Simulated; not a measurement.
# ThBa2Cu2S5, a composed functional: a self-consistent calculation at fixed positions

Program: an electronic-structure code (development build), plane waves with its own PAW datasets. The cell is strained, with displaced atoms. It was generated, and needn't be a real material.

## Input

Lengths are in Å, energies in eV and positions fractional. Keys for the starting density, mixing and convergence are left out.

```yaml
crystal:
  lattice:
    - [-0.005102, 4.091519, -0.042552]
    - [6.794729, -2.054165, -0.062436]
    - [-2.599108, 2.136108, -8.25813]
  atoms:
    - { symbol: Th, position: [0.005911, 0.995584, 0.997854] }
    - { symbol: Ba, position: [0.178882, 0.671439, 0.322561] }
    - { symbol: Ba, position: [0.799232, 0.334557, 0.696314] }
    - { symbol: Cu, position: [0.557457, 0.805471, 0.710223] }
    - { symbol: Cu, position: [0.439924, 0.201193, 0.296559] }
    - { symbol: S, position: [0.137121, 0.978922, 0.694852] }
    - { symbol: S, position: [0.865645, 0.021145, 0.317121] }
    - { symbol: S, position: [0.390686, 0.710781, 0.923744] }
    - { symbol: S, position: [0.613838, 0.308458, 0.081251] }
    - { symbol: S, position: [0.48593, 0.490817, 0.500153] }
kpoints:
  mp_grid: { grid: [5, 3, 2], shift: [0.5, 0.5, 0.5] }
magnetization:
  spin_polarized: false
scf:
  occupations: { method: fermi_dirac }
  lower_state_search: "off"
hamiltonian:
  pseudopotentials: { kind: paw }
  xc:
    exchange: { pbe: { weight: 1.0, kappa: 0.574, mu: 0.2288 } }
    correlation: lda
basis:
  ecutwfc: 420
```

## Result

- Free energy: -43292.4359 eV per cell, -4329.2436 eV per atom (its zero depends on the PAW datasets)
- Energy extrapolated to zero smearing: -43292.4357 eV per cell
- Valence electrons: 100
- k-points at the start of the run: 15
- Spin: not polarised

Electrons near each atom are the smooth valence density's integral over a sphere (radii in Å: Th 1.40, Ba 1.40, Cu 1.40, S 1.32). The spheres may overlap, only waves up to 11 Å⁻¹ are summed, and the values aren't ionic charges.

| Atom | Electrons |
|---|---|
| Th 1 | 8.71 |
| Ba 2 | 7.41 |
| Ba 3 | 7.40 |
| Cu 4 | 18.91 |
| Cu 5 | 18.90 |
| S 6 | 5.58 |
| S 7 | 5.52 |
| S 8 | 5.62 |
| S 9 | 5.51 |
| S 10 | 5.58 |

Long-wave Fourier components of the smooth valence density, as the integral over the cell of the density times exp(-iG·r), in electrons:

| h k l | d, Å | Re | Im |
|---|---|---|---|
| 0 0 1 | 8.267 | -6.18 | 0.70 |
| 0 1 0 | 6.503 | 15.0 | 0.02 |
| 0 1 -1 | 6.027 | 33.3 | -0.11 |
| 0 1 1 | 4.516 | -20.7 | 1.64 |
| 0 0 2 | 4.133 | -26.4 | 2.57 |
| 0 1 -2 | 4.059 | -13.9 | -0.44 |
| 1 -1 1 | 3.888 | -25.7 | -0.92 |
| 1 0 0 | 3.860 | -25.0 | -0.51 |
| 1 0 1 | 3.746 | -2.83 | 0.05 |
| 1 -1 0 | 3.707 | 2.32 | -1.21 |
| 0 2 -1 | 3.376 | 27.1 | 0.17 |
| 1 -1 2 | 3.356 | 14.9 | -0.01 |
| 1 0 -1 | 3.292 | 19.4 | 1.14 |
| 0 2 0 | 3.252 | -19.3 | 2.41 |

This state isn't known to be the ground state.
